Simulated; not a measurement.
# VH2, PBE: a self-consistent calculation at fixed positions

Program: an electronic-structure code (development build), plane waves with its own PAW datasets. The system is an isolated atom, molecule or cluster in a periodic box.

## Input

Lengths are in Å, energies in eV and positions fractional. Keys for the starting density, mixing and convergence are left out.

```yaml
crystal:
  lattice:
    - [13.475669, 0.0, 0.0]
    - [0.0, 13.475669, 0.0]
    - [0.0, 0.0, 13.475669]
  atoms:
    - { symbol: V, position: [0.5, 0.5, 0.5], spin: 2 }
    - { symbol: H, position: [0.5, 0.5, 0.627498683] }
    - { symbol: H, position: [0.5, 0.5, 0.372501317] }
kpoints:
  mp_grid: { grid: [1, 1, 1], shift: [0.0, 0.0, 0.0] }
magnetization:
  spin_polarized: true
scf:
  occupations: { method: fermi_dirac }
hamiltonian:
  pseudopotentials: { kind: paw }
  xc: pbe
basis:
  ecutwfc: 420
```

## Result

- Free energy: -2938.6401 eV per cell, -979.5467 eV per atom (its zero depends on the PAW datasets)
- Energy extrapolated to zero smearing: -2938.6025 eV per cell
- Valence electrons: 15
- k-points at the start of the run: 1 (the crystal's symmetry wasn't imposed)
- Spin: collinear
- Total spin moment of the cell: about 3.0 μB

Electrons near each atom are the smooth valence density's integral over a sphere (radii in Å: V 1.40, H 0.66). The spheres may overlap, only waves up to 11 Å⁻¹ are summed, and the values aren't ionic charges. The spin moments are the program's own, from other spheres that don't overlap.

| Atom | Electrons | Spin moment, μB |
|---|---|---|
| V 1 | 11.70 | 1.78 |
| H 2 | 0.67 | -0.02 |
| H 3 | 0.67 | -0.02 |

Long-wave Fourier components of the smooth valence density, as its integral over the cell times exp(-iG·r), in electrons:

| h k l | d, Å | Re | Im |
|---|---|---|---|
| 0 0 1 | 13.476 | -13.8 | 0.00 |
| 0 1 0 | 13.476 | -14.6 | 0.00 |
| 1 0 0 | 13.476 | -14.6 | 0.00 |
| 0 1 1 | 9.529 | 13.5 | 0.00 |
| 0 1 -1 | 9.529 | 13.5 | 0.00 |
| 1 0 1 | 9.529 | 13.5 | 0.00 |
| 1 0 -1 | 9.529 | 13.5 | 0.00 |
| 1 1 0 | 9.529 | 14.3 | 0.00 |
| 1 -1 0 | 9.529 | 14.3 | 0.00 |
| 1 1 1 | 7.780 | -13.2 | 0.00 |
| 1 1 -1 | 7.780 | -13.2 | 0.00 |
| 1 -1 1 | 7.780 | -13.1 | 0.00 |
| 1 -1 -1 | 7.780 | -13.1 | 0.00 |
| 0 0 2 | 6.738 | 11.0 | 0.00 |

This state isn't known to be the ground state.
